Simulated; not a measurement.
# PbTiO3, PBE with spin-orbit coupling: a self-consistent calculation at fixed positions

Program: an electronic-structure code (development build), plane waves with its own PAW datasets. The cell matches entry 2107521 of the Crystallography Open Database, at 0.988 times its volume per atom.

## Input

Lengths are in Å, energies in eV and positions fractional. Keys for the starting density, mixing and convergence are left out.

```yaml
crystal:
  lattice:
    - [3.88289207, 0.0, 0.0]
    - [0.0, 3.88289207, 0.0]
    - [0.0, 0.0, 4.13254354]
  atoms:
    - { symbol: Pb, position: [0.0, 0.0, 0.0] }
    - { symbol: Ti, position: [0.5, 0.5, 0.5382], spin: 1, spin_axis: [0.0, 0.0, 1.0] }
    - { symbol: O, position: [0.5, 0.5, 0.113] }
    - { symbol: O, position: [0.5, 0.0, 0.615] }
    - { symbol: O, position: [0.0, 0.5, 0.615] }
kpoints:
  mp_grid: { grid: [5, 5, 4], shift: [0.5, 0.5, 0.5] }
magnetization:
  noncollinear: true
  spin_orbit: true
scf:
  occupations: { method: fermi_dirac }
hamiltonian:
  pseudopotentials: { kind: paw_fr }
  xc: pbe
basis:
  ecutwfc: 420
```

## Result

- Free energy: -16150.8732 eV per cell, -3230.1746 eV per atom (its zero depends on the PAW datasets)
- Energy extrapolated to zero smearing: -16150.8732 eV per cell
- Valence electrons: 44
- k-points at the start of the run: 14
- Spin: spinor wavefunctions, with every site's spin moment under 0.01 μB

Electrons near each atom are the smooth valence density's integral over a sphere (radii in Å: Pb 1.40, Ti 1.40, O 0.95). The spheres may overlap, only waves up to 11 Å⁻¹ are summed, and the values aren't ionic charges.

| Atom | Electrons |
|---|---|
| Pb 1 | 11.87 |
| Ti 2 | 12.14 |
| O 3 | 5.70 |
| O 4 | 5.71 |
| O 5 | 5.71 |

Long-wave Fourier components of the smooth valence density, as its integral over the cell times exp(-iG·r), in electrons:

| h k l | d, Å | Re | Im |
|---|---|---|---|
| 0 0 1 | 4.133 | -2.77 | 5.52 |
| 0 1 0 | 3.883 | -4.33 | 0.00 |
| 1 0 0 | 3.883 | -4.33 | 0.00 |
| 0 1 1 | 2.830 | 10.4 | 1.18 |
| 0 1 -1 | 2.830 | 10.4 | -1.18 |
| 1 0 1 | 2.830 | 10.4 | 1.18 |
| 1 0 -1 | 2.830 | 10.4 | -1.18 |
| 1 1 0 | 2.746 | 9.20 | 0.00 |
| 1 -1 0 | 2.746 | 9.20 | 0.00 |
| 1 1 1 | 2.287 | 7.97 | -5.80 |
| 1 1 -1 | 2.287 | 7.97 | 5.80 |
| 1 -1 1 | 2.287 | 7.97 | -5.80 |
| 1 -1 -1 | 2.287 | 7.97 | 5.80 |
| 0 0 2 | 2.066 | 10.2 | -11.8 |

This state isn't known to be the ground state.
